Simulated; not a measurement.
# FeCoCu2, r2SCAN: a self-consistent calculation at fixed positions

Program: an electronic-structure code (development build), plane waves with its own PAW datasets. The cell is a known structure type with other elements put in, then strained and with its atoms displaced. It was generated, and needn't be a real material.

## Input

Lengths are in Å, energies in eV and positions fractional. Keys for the starting density, mixing and convergence are left out.

```yaml
crystal:
  lattice:
    - [3.606156, 0.018894, -0.02406]
    - [0.018894, 3.616537, 0.017319]
    - [-0.02406, 0.017319, 3.571537]
  atoms:
    - { symbol: Fe, position: [0.479135, 0.547549, 0.971033] }
    - { symbol: Co, position: [0.965638, 0.961427, 0.995143] }
    - { symbol: Cu, position: [0.980506, 0.475325, 0.491728] }
    - { symbol: Cu, position: [0.514131, 0.016273, 0.50205] }
kpoints:
  mp_grid: { grid: [5, 5, 5], shift: [0.5, 0.0, 0.0] }
magnetization:
  spin_polarized: false
scf:
  occupations: { method: fermi_dirac }
  lower_state_search: "off"
hamiltonian:
  pseudopotentials: { kind: paw }
  xc: r2scan
basis:
  ecutwfc: 500
```

## Result

- Free energy: -22877.0276 eV per cell, -5719.2569 eV per atom (its zero depends on the PAW datasets)
- Energy extrapolated to zero smearing: -22876.8733 eV per cell
- Valence electrons: 71
- k-points at the start of the run: 63
- Spin: not polarised

Electrons near each atom are the smooth valence density's integral over a sphere (radii in Å: Fe 1.40, Co 1.39, Cu 1.40). The spheres may overlap, only waves up to 11 Å⁻¹ are summed, and the values aren't ionic charges.

| Atom | Electrons |
|---|---|
| Fe 1 | 15.87 |
| Co 2 | 16.85 |
| Cu 3 | 18.90 |
| Cu 4 | 18.92 |

Long-wave Fourier components of the smooth valence density, as its integral over the cell times exp(-iG·r), in electrons:

| h k l | d, Å | Re | Im |
|---|---|---|---|
| 0 1 0 | 3.616 | 1.40 | 2.99 |
| 1 0 0 | 3.606 | 0.87 | 4.62 |
| 0 0 1 | 3.571 | -5.29 | 2.08 |
| 1 1 0 | 2.567 | -5.63 | 2.25 |
| 1 0 -1 | 2.555 | 0.99 | 0.69 |
| 0 1 1 | 2.554 | 0.62 | 8.63 |
| 1 -1 0 | 2.540 | -5.99 | 4.24 |
| 0 1 -1 | 2.529 | 2.07 | 9.72 |
| 1 0 1 | 2.520 | 1.46 | -4.02 |
| 1 1 -1 | 2.087 | 40.1 | 1.66 |
| 1 -1 -1 | 2.086 | 41.7 | 0.89 |
| 1 1 1 | 2.082 | 39.9 | 6.17 |
| 1 -1 1 | 2.054 | 39.9 | 5.19 |
| 0 2 0 | 1.808 | 34.1 | 0.88 |

This state isn't known to be the ground state.
